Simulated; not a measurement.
# N4B4, a composed functional: a self-consistent calculation at fixed positions

Program: an electronic-structure code (development build), plane waves with its own PAW datasets. The cell is strained, with displaced atoms. It was generated, and needn't be a real material.

## Input

Lengths are in Å, energies in eV and positions fractional. Keys for the starting density, mixing and convergence are left out.

```yaml
crystal:
  lattice:
    - [3.821732, 2.208995, -0.00561]
    - [-1.271272, 2.204424, -0.002193]
    - [1.270677, 2.197331, 6.799332]
  atoms:
    - { symbol: "N", position: [0.994091, 0.994928, 0.999417] }
    - { symbol: "N", position: [0.515347, 0.498673, 0.000236] }
    - { symbol: "N", position: [0.258913, 0.231325, 0.505207] }
    - { symbol: "N", position: [0.762528, 0.755299, 0.490039] }
    - { symbol: B, position: [0.155419, 0.510106, 0.98997] }
    - { symbol: B, position: [0.670632, 0.027722, 0.999955] }
    - { symbol: B, position: [0.307559, 0.994483, 0.00894] }
    - { symbol: B, position: [0.835251, 0.438043, 0.014532] }
kpoints:
  mp_grid: { grid: [4, 7, 3], shift: [0.5, 0.5, 0.0] }
magnetization:
  spin_polarized: false
scf:
  occupations: { method: fermi_dirac, width: 0.0557 }
  lower_state_search: "off"
hamiltonian:
  pseudopotentials: { kind: paw }
  xc: { exchange: rpbe, correlation: pbe }
basis:
  ecutwfc: 420
```

## Result

- Free energy: -2133.9941 eV per cell, -266.7493 eV per atom (its zero depends on the PAW datasets)
- Energy extrapolated to zero smearing: -2133.9572 eV per cell
- Valence electrons: 32
- k-points at the start of the run: 42
- Spin: not polarised

Electrons near each atom are the smooth valence density's integral over a sphere (radii in Å: N 1.02, B 1.15). The spheres may overlap, only waves up to 11 Å⁻¹ are summed, and the values aren't ionic charges.

| Atom | Electrons |
|---|---|
| N 1 | 6.33 |
| N 2 | 5.96 |
| N 3 | 4.06 |
| N 4 | 4.06 |
| B 5 | 5.78 |
| B 6 | 5.89 |
| B 7 | 5.42 |
| B 8 | 6.20 |

Long-wave Fourier components of the smooth valence density, as its integral over the cell times exp(-iG·r), in electrons:

| h k l | d, Å | Re | Im |
|---|---|---|---|
| 0 0 1 | 6.803 | 9.93 | -0.35 |
| 1 0 0 | 4.202 | 0.61 | 0.43 |
| 1 0 1 | 4.196 | 0.97 | 0.45 |
| 0 0 2 | 3.402 | 20.7 | -0.06 |
| 1 0 -1 | 3.167 | -0.10 | 0.42 |
| 1 0 2 | 3.159 | 0.12 | 0.48 |
| 0 1 0 | 2.502 | 0.32 | -0.50 |
| 0 1 1 | 2.501 | -0.27 | -0.54 |
| 1 0 -2 | 2.319 | 0.65 | 0.28 |
| 1 0 3 | 2.314 | 1.14 | 0.39 |
| 0 0 3 | 2.268 | 4.40 | -0.40 |
| 0 1 -1 | 2.221 | -0.57 | -0.44 |
| 0 1 2 | 2.218 | -0.19 | -0.45 |
| 2 0 1 | 2.207 | 7.63 | -0.98 |

This state isn't known to be the ground state.
